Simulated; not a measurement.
# YGe2Rh2, PBE: a self-consistent calculation at fixed positions

Program: an electronic-structure code (development build), plane waves with its own PAW datasets. The cell is strained, with displaced atoms. It was generated, and needn't be a real material.

## Input

Lengths are in Å, energies in eV and positions fractional. Keys for the starting density, mixing and convergence are left out.

```yaml
crystal:
  lattice:
    - [0.033803, 4.147027, -0.01546]
    - [4.287587, 0.033803, 0.021054]
    - [2.134507, 2.109645, -5.196402]
  atoms:
    - { symbol: "Y", position: [0.011686, 0.958717, 0.995868] }
    - { symbol: Ge, position: [0.455133, 0.384632, 0.245657] }
    - { symbol: Ge, position: [0.670354, 0.620607, 0.759959] }
    - { symbol: Rh, position: [0.782914, 0.262455, 0.500822] }
    - { symbol: Rh, position: [0.259201, 0.805311, 0.447998] }
kpoints:
  mp_grid: { grid: [5, 5, 4], shift: [0.5, 0.0, 0.5] }
magnetization:
  spin_polarized: false
scf:
  occupations: { method: fermi_dirac }
  lower_state_search: "off"
hamiltonian:
  pseudopotentials: { kind: paw }
  xc: pbe
basis:
  ecutwfc: 420
```

## Result

- Free energy: -25248.0945 eV per cell, -5049.6189 eV per atom (its zero depends on the PAW datasets)
- Energy extrapolated to zero smearing: -25248.0509 eV per cell
- Valence electrons: 73
- k-points at the start of the run: 50
- Spin: not polarised

Electrons near each atom are the smooth valence density's integral over a sphere (radii in Å: Y 1.40, Ge 1.40, Rh 1.40). The spheres may overlap, only waves up to 11 Å⁻¹ are summed, and the values aren't ionic charges.

| Atom | Electrons |
|---|---|
| Y 1 | 8.80 |
| Ge 2 | 13.49 |
| Ge 3 | 13.23 |
| Rh 4 | 16.40 |
| Rh 5 | 16.37 |

Long-wave Fourier components of the smooth valence density, as its integral over the cell times exp(-iG·r), in electrons:

| h k l | d, Å | Re | Im |
|---|---|---|---|
| 0 0 1 | 5.199 | -18.9 | -4.39 |
| 0 1 0 | 3.977 | -6.30 | 1.34 |
| 0 1 1 | 3.949 | -8.28 | 2.43 |
| 1 0 1 | 3.862 | -12.7 | 5.30 |
| 1 0 0 | 3.842 | -7.25 | 5.83 |
| 1 1 1 | 3.005 | 1.53 | -2.98 |
| 1 -1 0 | 2.957 | 1.93 | -10.5 |
| 0 1 -1 | 2.709 | 10.7 | 3.23 |
| 0 1 2 | 2.682 | 12.7 | 0.35 |
| 1 0 2 | 2.669 | 23.7 | -4.04 |
| 1 0 -1 | 2.650 | 15.9 | -4.80 |
| 1 1 0 | 2.603 | 24.3 | -6.60 |
| 1 1 2 | 2.600 | 21.2 | 1.09 |
| 0 0 2 | 2.599 | 3.32 | 6.42 |

This state isn't known to be the ground state.
